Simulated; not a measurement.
# Pb4O2F2Cl2, PBE: a self-consistent calculation at fixed positions

Program: an electronic-structure code (development build), plane waves with its own PAW datasets. The cell is disordered. It was generated, and needn't be a real material.

## Input

Lengths are in Å, energies in eV and positions fractional. Keys for the starting density, mixing and convergence are left out.

```yaml
crystal:
  lattice:
    - [7.099768, 1.590835, -0.559285]
    - [-0.163823, 5.402844, 0.815134]
    - [0.01086, 1.737875, 5.841466]
  atoms:
    - { symbol: Pb, position: [0.567111, 0.352201, 0.816403] }
    - { symbol: Pb, position: [0.299204, 0.921037, 0.803659] }
    - { symbol: Pb, position: [0.890881, 0.134181, 0.464473] }
    - { symbol: Pb, position: [0.009332, 0.408988, 0.893459] }
    - { symbol: O, position: [0.981613, 0.825471, 0.041248] }
    - { symbol: O, position: [0.705458, 0.748187, 0.437948] }
    - { symbol: F, position: [0.300947, 0.733553, 0.357473] }
    - { symbol: F, position: [0.180963, 0.427248, 0.348152] }
    - { symbol: Cl, position: [0.684141, 0.675758, 0.071999] }
    - { symbol: Cl, position: [0.480773, 0.183668, 0.338702] }
kpoints:
  mp_grid: { grid: [3, 4, 4], shift: [0.0, 0.0, 0.0] }
magnetization:
  spin_polarized: false
scf:
  occupations: { method: fermi_dirac }
  lower_state_search: "off"
hamiltonian:
  pseudopotentials: { kind: paw }
  xc: pbe
basis:
  ecutwfc: 420
```

## Result

- Free energy: -52527.9136 eV per cell, -5252.7914 eV per atom (its zero depends on the PAW datasets)
- Energy extrapolated to zero smearing: -52527.7939 eV per cell
- Valence electrons: 96
- k-points at the start of the run: 26
- Spin: not polarised

Electrons near each atom are the smooth valence density's integral over a sphere (radii in Å: Pb 1.40, O 0.95, F 0.96, Cl 1.28). The spheres may overlap, only waves up to 11 Å⁻¹ are summed, and the values aren't ionic charges.

| Atom | Electrons |
|---|---|
| Pb 1 | 11.80 |
| Pb 2 | 11.80 |
| Pb 3 | 11.76 |
| Pb 4 | 11.78 |
| O 5 | 5.30 |
| O 6 | 5.30 |
| F 7 | 6.55 |
| F 8 | 6.55 |
| Cl 9 | 6.11 |
| Cl 10 | 6.08 |

Long-wave Fourier components of the smooth valence density, as its integral over the cell times exp(-iG·r), in electrons:

| h k l | d, Å | Re | Im |
|---|---|---|---|
| 1 0 0 | 7.153 | 2.90 | -1.12 |
| 0 0 1 | 5.493 | 0.42 | 3.61 |
| 0 1 0 | 4.851 | -3.19 | -3.07 |
| 0 1 1 | 4.815 | -1.49 | 5.32 |
| 1 0 -1 | 4.569 | 1.37 | 2.32 |
| 1 1 0 | 4.444 | 4.06 | -4.99 |
| 1 1 1 | 4.223 | 4.10 | 1.71 |
| 1 0 1 | 4.171 | 3.56 | -3.40 |
| 1 -1 -1 | 3.799 | -16.2 | -10.5 |
| 1 -1 0 | 3.690 | -5.91 | 0.45 |
| 2 0 0 | 3.576 | 2.35 | 1.47 |
| 2 1 0 | 3.196 | -7.97 | -1.93 |
| 2 0 -1 | 3.135 | 11.9 | -16.2 |
| 2 1 1 | 3.042 | -15.1 | -20.8 |

This state isn't known to be the ground state.
